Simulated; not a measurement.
# Mg2Ni4, r2SCAN: a self-consistent calculation at fixed positions

Program: an electronic-structure code (development build), plane waves with its own PAW datasets. The cell is a known structure type with other elements put in, at an estimated volume. It was generated, and needn't be a real material.

## Input

Lengths are in Å, energies in eV and positions fractional. Keys for the starting density, mixing and convergence are left out.

```yaml
crystal:
  lattice:
    - [5.022818, 0.0, 0.0]
    - [0.0, 5.022818, 0.0]
    - [0.0, 0.0, 3.325754]
  atoms:
    - { symbol: Mg, position: [0.0, 0.0, 0.0] }
    - { symbol: Mg, position: [0.5, 0.5, 0.5] }
    - { symbol: Ni, position: [0.3051, 0.3051, 0.0] }
    - { symbol: Ni, position: [0.1949, 0.8051, 0.5] }
    - { symbol: Ni, position: [0.6949, 0.6949, 0.0] }
    - { symbol: Ni, position: [0.8051, 0.1949, 0.5] }
kpoints:
  mp_grid: { grid: [4, 4, 5], shift: [0.5, 0.5, 0.0] }
magnetization:
  spin_polarized: false
scf:
  occupations: { method: cold, width: 0.013 }
  lower_state_search: "off"
hamiltonian:
  pseudopotentials: { kind: paw }
  xc: r2scan
basis:
  ecutwfc: 500
```

## Result

- Free energy: -27224.7156 eV per cell, -4537.4526 eV per atom (its zero depends on the PAW datasets)
- Energy extrapolated to zero smearing: -27224.7157 eV per cell
- Valence electrons: 92
- k-points at the start of the run: 9
- Spin: not polarised

Electrons near each atom are the smooth valence density's integral over a sphere (radii in Å: Mg 1.40, Ni 1.38). The spheres may overlap, only waves up to 11 Å⁻¹ are summed, and the values aren't ionic charges.

| Atom | Electrons |
|---|---|
| Mg 1 | 10.34 |
| Mg 2 | 10.34 |
| Ni 3 | 17.66 |
| Ni 4 | 17.66 |
| Ni 5 | 17.66 |
| Ni 6 | 17.66 |

Long-wave Fourier components of the smooth valence density, as the integral over the cell of the density times exp(-iG·r), in electrons:

| h k l | d, Å | Re | Im |
|---|---|---|---|
| 1 1 0 | 3.552 | 22.1 | 0.00 |
| 1 -1 0 | 3.552 | 22.1 | 0.00 |
| 0 1 1 | 2.773 | -4.18 | 0.00 |
| 0 1 -1 | 2.773 | -4.18 | 0.00 |
| 1 0 1 | 2.773 | -4.18 | 0.00 |
| 1 0 -1 | 2.773 | -4.18 | 0.00 |
| 0 2 0 | 2.511 | -25.0 | 0.00 |
| 2 0 0 | 2.511 | -25.0 | 0.00 |
| 1 1 1 | 2.428 | -42.9 | 0.00 |
| 1 1 -1 | 2.428 | -42.9 | 0.00 |
| 1 -1 1 | 2.428 | 42.9 | 0.00 |
| 1 -1 -1 | 2.428 | 42.9 | 0.00 |
| 1 2 0 | 2.246 | 27.7 | 0.00 |
| 1 -2 0 | 2.246 | -27.7 | 0.00 |

This state isn't known to be the ground state. Spin polarisation was switched off, and a magnetic state may lie much lower.
